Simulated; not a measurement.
# F6CoSn, PBE +U: a self-consistent calculation at fixed positions

Program: an electronic-structure code (development build), plane waves with its own PAW datasets. The cell is a slab in vacuum. It was generated, and needn't be a real material.

## Input

Lengths are in Å, energies in eV and positions fractional. Keys for the starting density, mixing and convergence are left out.

```yaml
crystal:
  lattice:
    - [5.378097, 0.0, 0.0]
    - [-2.698482, 4.898299, 0.0]
    - [0.0, 0.0, 16.267133]
  atoms:
    - { symbol: F, position: [0.836833, 0.212874, 0.029898] }
    - { symbol: F, position: [0.679365, 0.048746, 0.195692] }
    - { symbol: F, position: [0.198751, 0.111964, 0.145185] }
    - { symbol: F, position: [0.290692, 0.714524, 0.062186] }
    - { symbol: F, position: [0.824119, 0.550101, 0.188544] }
    - { symbol: F, position: [0.28594, 0.45771, 0.232812] }
    - { symbol: Co, position: [0.570394, 0.460984, 0.057077] }
    - { symbol: Sn, position: [0.252197, 0.842413, 0.179007] }
kpoints:
  mp_grid: { grid: [4, 4, 1], shift: [0.5, 0.5, 0.0] }
magnetization:
  spin_polarized: true
scf:
  occupations: { method: fermi_dirac }
hamiltonian:
  pseudopotentials: { kind: paw }
  xc: pbe
  hubbard: { projectors: atomic, sites: [{ species: Co, l: d, u_eff: 5.16 }] }
basis:
  ecutwfc: 420
```

## Result

- Free energy: -15992.8746 eV per cell, -1999.1093 eV per atom (its zero depends on the PAW datasets)
- Energy extrapolated to zero smearing: -15992.8666 eV per cell
- Valence electrons: 73
- k-points at the start of the run: 8
- Spin: collinear
- Total spin moment of the cell: about 3.0 μB

Electrons near each atom are the smooth valence density's integral over a sphere (radii in Å: F 0.96, Co 1.39, Sn 1.40). The spheres may overlap, only waves up to 11 Å⁻¹ are summed, and the values aren't ionic charges. The spin moments are the program's own, from other spheres that don't overlap.

| Atom | Electrons | Spin moment, μB |
|---|---|---|
| F 1 | 6.54 | -0.01 |
| F 2 | 6.62 | 0.00 |
| F 3 | 6.80 | 0.01 |
| F 4 | 6.65 | 0.00 |
| F 5 | 6.61 | 0.01 |
| F 6 | 6.55 | 0.00 |
| Co 7 | 15.20 | 2.80 |
| Sn 8 | 12.69 | 0.00 |

Eigenvalues of the Hubbard occupation matrices (spin up; spin down):

- Co 7 3d: 1.00 1.00 1.00 1.00 1.00; 0.02 0.03 0.10 1.00 1.00

Long-wave Fourier components of the smooth valence density, as the integral over the cell of the density times exp(-iG·r), in electrons:

| h k l | d, Å | Re | Im |
|---|---|---|---|
| 0 0 1 | 16.267 | 44.6 | -47.5 |
| 0 0 2 | 8.134 | -3.31 | -44.6 |
| 0 0 3 | 5.422 | -15.4 | -10.4 |
| 0 1 0 | 4.898 | -9.49 | -0.61 |
| 1 -1 0 | 4.718 | -5.18 | -6.11 |
| 1 0 0 | 4.711 | -10.6 | -5.63 |
| 0 1 1 | 4.690 | -5.29 | -0.21 |
| 0 1 -1 | 4.690 | -11.1 | -4.88 |
| 1 -1 1 | 4.532 | -6.07 | -1.08 |
| 1 -1 -1 | 4.532 | 2.73 | -10.4 |
| 1 0 1 | 4.525 | -17.5 | 5.15 |
| 1 0 -1 | 4.525 | -0.35 | -3.75 |
| 0 1 2 | 4.196 | -6.41 | -4.31 |
| 0 1 -2 | 4.196 | -10.9 | -8.59 |

This state isn't known to be the ground state.
